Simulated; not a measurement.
# LiGa4Ti2, PBE: a self-consistent calculation at fixed positions

Program: an electronic-structure code (development build), plane waves with its own PAW datasets. The cell is a known structure type with other elements put in, at an estimated volume. It was generated, and needn't be a real material.

## Input

Lengths are in Å, energies in eV and positions fractional. Keys for the starting density, mixing and convergence are left out.

```yaml
crystal:
  lattice:
    - [-3.262985, 3.262985, 2.666002]
    - [3.262985, -3.262985, 2.666002]
    - [3.262985, 3.262985, -2.666002]
  atoms:
    - { symbol: Li, position: [0.0, 0.0, 0.0] }
    - { symbol: Ga, position: [0.303, 0.303, 0.606] }
    - { symbol: Ga, position: [0.303, 0.697, 0.0] }
    - { symbol: Ga, position: [0.697, 0.697, 0.394] }
    - { symbol: Ga, position: [0.697, 0.303, 0.0] }
    - { symbol: Ti, position: [0.75, 0.25, 0.5] }
    - { symbol: Ti, position: [0.25, 0.75, 0.5] }
kpoints:
  mp_grid: { grid: [4, 4, 4], shift: [0.5, 0.5, 0.5] }
magnetization:
  spin_polarized: false
scf:
  occupations: { method: fermi_dirac }
  lower_state_search: "off"
hamiltonian:
  pseudopotentials: { kind: paw }
  xc: pbe
basis:
  ecutwfc: 420
```

## Result

- Free energy: -20338.3249 eV per cell, -2905.4750 eV per atom (its zero depends on the PAW datasets)
- Energy extrapolated to zero smearing: -20338.2432 eV per cell
- Valence electrons: 79
- k-points at the start of the run: 11
- Spin: not polarised

Electrons near each atom are the smooth valence density's integral over a sphere (radii in Å: Li 1.40, Ga 1.40, Ti 1.40). The spheres may overlap, only waves up to 11 Å⁻¹ are summed, and the values aren't ionic charges.

| Atom | Electrons |
|---|---|
| Li 1 | 2.64 |
| Ga 2 | 12.33 |
| Ga 3 | 12.33 |
| Ga 4 | 12.33 |
| Ga 5 | 12.33 |
| Ti 6 | 11.07 |
| Ti 7 | 11.07 |

Long-wave Fourier components of the smooth valence density, as its integral over the cell times exp(-iG·r), in electrons:

| h k l | d, Å | Re | Im |
|---|---|---|---|
| 0 0 1 | 4.615 | -12.1 | 0.00 |
| 1 -1 0 | 4.615 | -12.1 | 0.00 |
| 0 1 0 | 4.129 | -11.5 | 0.00 |
| 0 1 -1 | 4.129 | -11.5 | 0.00 |
| 1 0 0 | 4.129 | -11.5 | 0.00 |
| 1 0 -1 | 4.129 | -11.5 | 0.00 |
| 1 -1 1 | 3.263 | -12.4 | 0.00 |
| 1 -1 -1 | 3.263 | -12.4 | 0.00 |
| 1 1 -1 | 2.666 | 22.7 | 0.00 |
| 0 1 1 | 2.560 | 10.2 | 0.00 |
| 0 1 -2 | 2.560 | 10.2 | 0.00 |
| 1 0 1 | 2.560 | 10.2 | 0.00 |
| 1 0 -2 | 2.560 | 10.2 | 0.00 |
| 1 -2 0 | 2.560 | 10.2 | 0.00 |

This state isn't known to be the ground state.
